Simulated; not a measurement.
# Ba2I2F2, PBE: a self-consistent calculation at fixed positions

Program: an electronic-structure code (development build), plane waves with its own PAW datasets. The cell is strained, with displaced atoms. It was generated, and needn't be a real material.

## Input

Lengths are in Å, energies in eV and positions fractional. Keys for the starting density, mixing and convergence are left out.

```yaml
crystal:
  lattice:
    - [4.546133, -0.062435, 0.088345]
    - [-0.062435, 4.499583, -0.000425]
    - [0.151139, -0.000727, 7.680497]
  atoms:
    - { symbol: Ba, position: [0.236502, 0.239658, 0.164142] }
    - { symbol: Ba, position: [0.764672, 0.738333, 0.837789] }
    - { symbol: I, position: [0.231347, 0.244554, 0.673482] }
    - { symbol: I, position: [0.764193, 0.75303, 0.337097] }
    - { symbol: F, position: [0.760473, 0.256967, 0.007194] }
    - { symbol: F, position: [0.247224, 0.756764, 0.016107] }
kpoints:
  mp_grid: { grid: [4, 4, 3], shift: [0.0, 0.5, 0.0] }
magnetization:
  spin_polarized: false
scf:
  occupations: { method: cold, width: 0.1138 }
  lower_state_search: "off"
hamiltonian:
  pseudopotentials: { kind: paw }
  xc: pbe
basis:
  ecutwfc: 420
```

## Result

- Free energy: -28552.7526 eV per cell, -4758.7921 eV per atom (its zero depends on the PAW datasets)
- Energy extrapolated to zero smearing: -28552.7526 eV per cell
- Valence electrons: 68
- k-points at the start of the run: 24
- Spin: not polarised

Electrons near each atom are the smooth valence density's integral over a sphere (radii in Å: Ba 1.40, I 1.40, F 0.96). The spheres may overlap, only waves up to 11 Å⁻¹ are summed, and the values aren't ionic charges.

| Atom | Electrons |
|---|---|
| Ba 1 | 7.42 |
| Ba 2 | 7.39 |
| I 3 | 15.20 |
| I 4 | 15.20 |
| F 5 | 6.73 |
| F 6 | 6.73 |

Long-wave Fourier components of the smooth valence density, as the integral over the cell of the density times exp(-iG·r), in electrons:

| h k l | d, Å | Re | Im |
|---|---|---|---|
| 0 0 1 | 7.676 | 6.72 | -0.57 |
| 1 0 0 | 4.542 | 4.34 | 0.02 |
| 0 1 0 | 4.498 | 0.65 | 0.00 |
| 1 0 1 | 3.978 | 12.2 | -0.34 |
| 0 1 1 | 3.882 | 12.8 | -1.15 |
| 0 1 -1 | 3.880 | -13.5 | -0.27 |
| 1 0 -1 | 3.844 | -12.6 | -1.02 |
| 0 0 2 | 3.838 | -5.12 | -0.88 |
| 1 -1 0 | 3.241 | 17.9 | -0.64 |
| 1 1 0 | 3.153 | -17.1 | -1.70 |
| 1 -1 1 | 3.016 | -18.3 | 0.57 |
| 1 0 2 | 2.990 | -24.8 | 1.10 |
| 1 -1 -1 | 2.957 | -16.4 | -1.54 |
| 1 1 1 | 2.945 | 18.9 | -1.91 |

This state isn't known to be the ground state.
